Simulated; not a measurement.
# Zn2FeSb2O8, r2SCAN: a self-consistent calculation at fixed positions

Program: an electronic-structure code (development build), plane waves with its own PAW datasets. The cell is a known structure type with other elements put in, at an estimated volume. It was generated, and needn't be a real material.

## Input

Lengths are in Å, energies in eV and positions fractional. Keys for the starting density, mixing and convergence are left out.

```yaml
crystal:
  lattice:
    - [5.21746683, 0.0, 0.0]
    - [0.48265141, 6.9021859, 0.0]
    - [-2.07901192, -1.80628936, 4.68289689]
  atoms:
    - { symbol: Zn, position: [0.2332, 0.1855, 0.742] }
    - { symbol: Zn, position: [0.7668, 0.8145, 0.258] }
    - { symbol: Fe, position: [0.5, 0.5, 0.5] }
    - { symbol: Sb, position: [0.8607, 0.2785, 0.136] }
    - { symbol: Sb, position: [0.1393, 0.7215, 0.864] }
    - { symbol: O, position: [0.18, 0.342, 0.123] }
    - { symbol: O, position: [0.82, 0.658, 0.877] }
    - { symbol: O, position: [0.892, 0.116, 0.339] }
    - { symbol: O, position: [0.108, 0.884, 0.661] }
    - { symbol: O, position: [0.65, 0.163, 0.755] }
    - { symbol: O, position: [0.35, 0.837, 0.245] }
    - { symbol: O, position: [0.748, 0.527, 0.283] }
    - { symbol: O, position: [0.252, 0.473, 0.717] }
kpoints:
  mp_grid: { grid: [4, 3, 4], shift: [0.5, 0.0, 0.0] }
magnetization:
  spin_polarized: false
scf:
  occupations: { method: fermi_dirac }
  lower_state_search: "off"
hamiltonian:
  pseudopotentials: { kind: paw }
  xc: r2scan
basis:
  ecutwfc: 500
```

## Result

- Free energy: -28676.3173 eV per cell, -2205.8706 eV per atom (its zero depends on the PAW datasets)
- Energy extrapolated to zero smearing: -28676.2939 eV per cell
- Valence electrons: 118
- k-points at the start of the run: 24
- Spin: not polarised

Electrons near each atom are the smooth valence density's integral over a sphere (radii in Å: Zn 1.40, Fe 1.40, Sb 1.40, O 0.95). The spheres may overlap, only waves up to 11 Å⁻¹ are summed, and the values aren't ionic charges.

| Atom | Electrons |
|---|---|
| Zn 1 | 11.33 |
| Zn 2 | 11.33 |
| Fe 3 | 15.33 |
| Sb 4 | 14.86 |
| Sb 5 | 14.86 |
| O 6 | 5.86 |
| O 7 | 5.86 |
| O 8 | 5.82 |
| O 9 | 5.82 |
| O 10 | 5.73 |
| O 11 | 5.73 |
| O 12 | 5.87 |
| O 13 | 5.87 |

Long-wave Fourier components of the smooth valence density, as its integral over the cell times exp(-iG·r), in electrons:

| h k l | d, Å | Re | Im |
|---|---|---|---|
| 0 1 0 | 6.440 | -13.6 | 0.00 |
| 1 0 0 | 4.806 | 9.75 | 0.00 |
| 0 0 1 | 4.683 | 0.50 | 0.00 |
| 0 1 -1 | 4.670 | 4.11 | 0.00 |
| 1 0 -1 | 4.273 | -11.7 | 0.00 |
| 1 1 -1 | 4.080 | 6.55 | 0.00 |
| 1 -1 0 | 4.004 | 11.3 | 0.00 |
| 1 1 0 | 3.715 | 11.7 | 0.00 |
| 0 1 1 | 3.269 | 4.86 | 0.00 |
| 0 2 -1 | 3.256 | -48.8 | 0.00 |
| 0 2 0 | 3.220 | -15.4 | 0.00 |
| 1 -1 -1 | 3.199 | -37.8 | 0.00 |
| 1 2 -1 | 2.967 | 12.8 | 0.00 |
| 1 -1 1 | 2.908 | -3.58 | 0.00 |

This state isn't known to be the ground state.
